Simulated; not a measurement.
# Pt3BLa, r2SCAN: a self-consistent calculation at fixed positions

Program: an electronic-structure code (development build), plane waves with its own PAW datasets. The cell is a known structure type with other elements put in, then strained and with its atoms displaced. It was generated, and needn't be a real material.

## Input

Lengths are in Å, energies in eV and positions fractional. Keys for the starting density, mixing and convergence are left out.

```yaml
crystal:
  lattice:
    - [3.988418, -0.011806, 0.01464]
    - [-0.011806, 3.996312, 0.02469]
    - [0.018556, 0.031295, 5.114257]
  atoms:
    - { symbol: Pt, position: [0.457672, 0.475555, 0.137121] }
    - { symbol: B, position: [0.521918, 0.510158, 0.720535] }
    - { symbol: Pt, position: [0.021005, 0.493741, 0.514325] }
    - { symbol: Pt, position: [0.505877, 0.982315, 0.515174] }
    - { symbol: La, position: [0.961065, 0.95431, 0.01064] }
kpoints:
  mp_grid: { grid: [5, 5, 4], shift: [0.5, 0.5, 0.0] }
magnetization:
  spin_polarized: false
scf:
  occupations: { method: fermi_dirac }
  lower_state_search: "off"
hamiltonian:
  pseudopotentials: { kind: paw }
  xc: r2scan
basis:
  ecutwfc: 500
```

## Result

- Free energy: -44036.0522 eV per cell, -8807.2104 eV per atom (its zero depends on the PAW datasets)
- Energy extrapolated to zero smearing: -44036.0355 eV per cell
- Valence electrons: 68
- k-points at the start of the run: 51
- Spin: not polarised

Electrons near each atom are the smooth valence density's integral over a sphere (radii in Å: Pt 1.40, B 1.15, La 1.40). The spheres may overlap, only waves up to 11 Å⁻¹ are summed, and the values aren't ionic charges.

| Atom | Electrons |
|---|---|
| Pt 1 | 17.37 |
| B 2 | 2.96 |
| Pt 3 | 17.21 |
| Pt 4 | 17.20 |
| La 5 | 8.34 |

Long-wave Fourier components of the smooth valence density, as the integral over the cell of the density times exp(-iG·r), in electrons:

| h k l | d, Å | Re | Im |
|---|---|---|---|
| 0 0 1 | 5.114 | -13.0 | -6.83 |
| 0 1 0 | 3.996 | -9.49 | 0.75 |
| 1 0 0 | 3.988 | -9.13 | -3.07 |
| 0 1 1 | 3.168 | -4.38 | 6.13 |
| 1 0 1 | 3.156 | -5.05 | 6.67 |
| 1 0 -1 | 3.134 | -0.46 | -6.39 |
| 0 1 -1 | 3.130 | -1.60 | -7.58 |
| 1 -1 0 | 2.831 | -5.25 | 4.21 |
| 1 1 0 | 2.814 | -6.77 | 5.92 |
| 0 0 2 | 2.557 | 18.6 | -13.3 |
| 1 -1 -1 | 2.481 | 25.1 | 5.30 |
| 1 1 1 | 2.480 | 27.9 | -3.43 |
| 1 -1 1 | 2.473 | 26.1 | -9.79 |
| 1 1 -1 | 2.451 | 21.6 | 10.5 |

This state isn't known to be the ground state.
